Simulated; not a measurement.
# Ge2ThRu2, ωPBEh: a self-consistent calculation at fixed positions

Program: an electronic-structure code (development build), plane waves with its own PAW datasets. The cell is a known structure type with other elements put in, at an estimated volume. It was generated, and needn't be a real material.

## Input

Lengths are in Å, energies in eV and positions fractional. Keys for the starting density, mixing and convergence are left out.

```yaml
crystal:
  lattice:
    - [0.0, 4.251939, 0.0]
    - [4.251939, 0.0, 0.0]
    - [2.12597, 2.12597, -4.960596]
  atoms:
    - { symbol: Ge, position: [0.375, 0.375, 0.25] }
    - { symbol: Ge, position: [0.625, 0.625, 0.75] }
    - { symbol: Th, position: [0.0, 0.0, 0.0] }
    - { symbol: Ru, position: [0.75, 0.25, 0.5] }
    - { symbol: Ru, position: [0.25, 0.75, 0.5] }
kpoints:
  mp_grid: { grid: [3, 3, 2], shift: [0, 0, 0] }
magnetization:
  spin_polarized: false
scf:
  occupations: { method: methfessel_paxton, width: 0.2304 }
hamiltonian:
  pseudopotentials: { kind: paw }
  xc: wpbeh
basis:
  ecutwfc: 420
```

## Result

The hybrid ran on the mesh above. Its free energy and density were then corrected to a 5×5×4 mesh, by adding the change that a PBE run showed between the two meshes.

- Free energy: -33573.9459 eV per cell, -6714.7892 eV per atom (its zero depends on the PAW datasets)
- Valence electrons: 72
- k-points at the start of the run: 8
- Spin: not polarised

Electrons near each atom are the smooth valence density's integral over a sphere (radii in Å: Ge 1.40, Th 1.40, Ru 1.40). The spheres may overlap, only waves up to 11 Å⁻¹ are summed, and the values aren't ionic charges.

| Atom | Electrons |
|---|---|
| Ge 1 | 13.53 |
| Ge 2 | 13.53 |
| Th 3 | 8.41 |
| Ru 4 | 15.43 |
| Ru 5 | 15.43 |

Long-wave Fourier components of the smooth valence density, as its integral over the cell times exp(-iG·r), in electrons:

| h k l | d, Å | Re | Im |
|---|---|---|---|
| 0 0 1 | 4.961 | -18.9 | 0.00 |
| 0 1 0 | 3.908 | -9.73 | 0.00 |
| 0 1 1 | 3.908 | -9.73 | 0.00 |
| 1 0 0 | 3.908 | -9.73 | 0.00 |
| 1 0 1 | 3.908 | -9.73 | 0.00 |
| 1 1 1 | 3.007 | 3.64 | 0.00 |
| 1 -1 0 | 3.007 | 3.64 | 0.00 |
| 1 0 -1 | 2.610 | 15.2 | 0.00 |
| 0 1 2 | 2.610 | 15.2 | 0.00 |
| 0 1 -1 | 2.610 | 15.2 | 0.00 |
| 1 0 2 | 2.610 | 15.2 | 0.00 |
| 1 1 0 | 2.571 | 19.0 | 0.00 |
| 1 1 2 | 2.571 | 19.0 | 0.00 |
| 1 -1 1 | 2.571 | 19.0 | 0.00 |

This state isn't known to be the ground state.
